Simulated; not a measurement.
# F6Ga2, Hartree-Fock: a self-consistent calculation at fixed positions

Program: an electronic-structure code (development build), plane waves with its own PAW datasets. The cell is a known structure type with other elements put in, at an estimated volume. It was generated, and needn't be a real material.

## Input

Lengths are in Å, energies in eV and positions fractional. Keys for the starting density, mixing and convergence are left out.

```yaml
crystal:
  lattice:
    - [4.515096, 0.0, 0.0]
    - [0.0, 4.515096, 0.0]
    - [0.0, 0.0, 4.515096]
  atoms:
    - { symbol: F, position: [0.25, 0.0, 0.5] }
    - { symbol: F, position: [0.5, 0.75, 0.0] }
    - { symbol: F, position: [0.75, 0.0, 0.5] }
    - { symbol: F, position: [0.5, 0.25, 0.0] }
    - { symbol: F, position: [0.0, 0.5, 0.75] }
    - { symbol: F, position: [0.0, 0.5, 0.25] }
    - { symbol: Ga, position: [0.0, 0.0, 0.0] }
    - { symbol: Ga, position: [0.5, 0.5, 0.5] }
kpoints:
  mp_grid: { grid: [2, 2, 2], shift: [0, 0, 0] }
magnetization:
  spin_polarized: false
scf:
  occupations: { method: fermi_dirac }
hamiltonian:
  pseudopotentials: { kind: paw }
  xc: hf
basis:
  ecutwfc: 420
```

## Result

The hybrid ran on the mesh above. Its free energy and density were then corrected to a 4×4×4 mesh, by adding the change that a PBE run showed between the two meshes.

- Free energy: -12278.8991 eV per cell, -1534.8624 eV per atom (its zero depends on the PAW datasets)
- Valence electrons: 68
- k-points at the start of the run: 4
- Spin: not polarised

Electrons near each atom are the smooth valence density's integral over a sphere (radii in Å: F 0.96, Ga 1.40). The spheres may overlap, only waves up to 11 Å⁻¹ are summed, and the values aren't ionic charges.

| Atom | Electrons |
|---|---|
| F 1 | 6.78 |
| F 2 | 6.78 |
| F 3 | 6.78 |
| F 4 | 6.78 |
| F 5 | 6.78 |
| F 6 | 6.78 |
| Ga 7 | 10.52 |
| Ga 8 | 10.52 |

Long-wave Fourier components of the smooth valence density, as its integral over the cell times exp(-iG·r), in electrons:

| h k l | d, Å | Re | Im |
|---|---|---|---|
| 0 1 1 | 3.193 | 6.19 | 0.00 |
| 0 1 -1 | 3.193 | 6.19 | 0.00 |
| 1 0 1 | 3.193 | 6.19 | 0.00 |
| 1 0 -1 | 3.193 | 6.19 | 0.00 |
| 1 1 0 | 3.193 | 6.19 | 0.00 |
| 1 -1 0 | 3.193 | 6.19 | 0.00 |
| 0 0 2 | 2.257 | 24.3 | 0.00 |
| 0 2 0 | 2.257 | 24.3 | 0.00 |
| 2 0 0 | 2.257 | 24.3 | 0.00 |
| 0 1 2 | 2.019 | 16.3 | 0.00 |
| 0 1 -2 | 2.019 | 16.3 | 0.00 |
| 0 2 1 | 2.019 | -16.3 | 0.00 |
| 0 2 -1 | 2.019 | -16.3 | 0.00 |
| 1 0 2 | 2.019 | -16.3 | 0.00 |

This state isn't known to be the ground state.
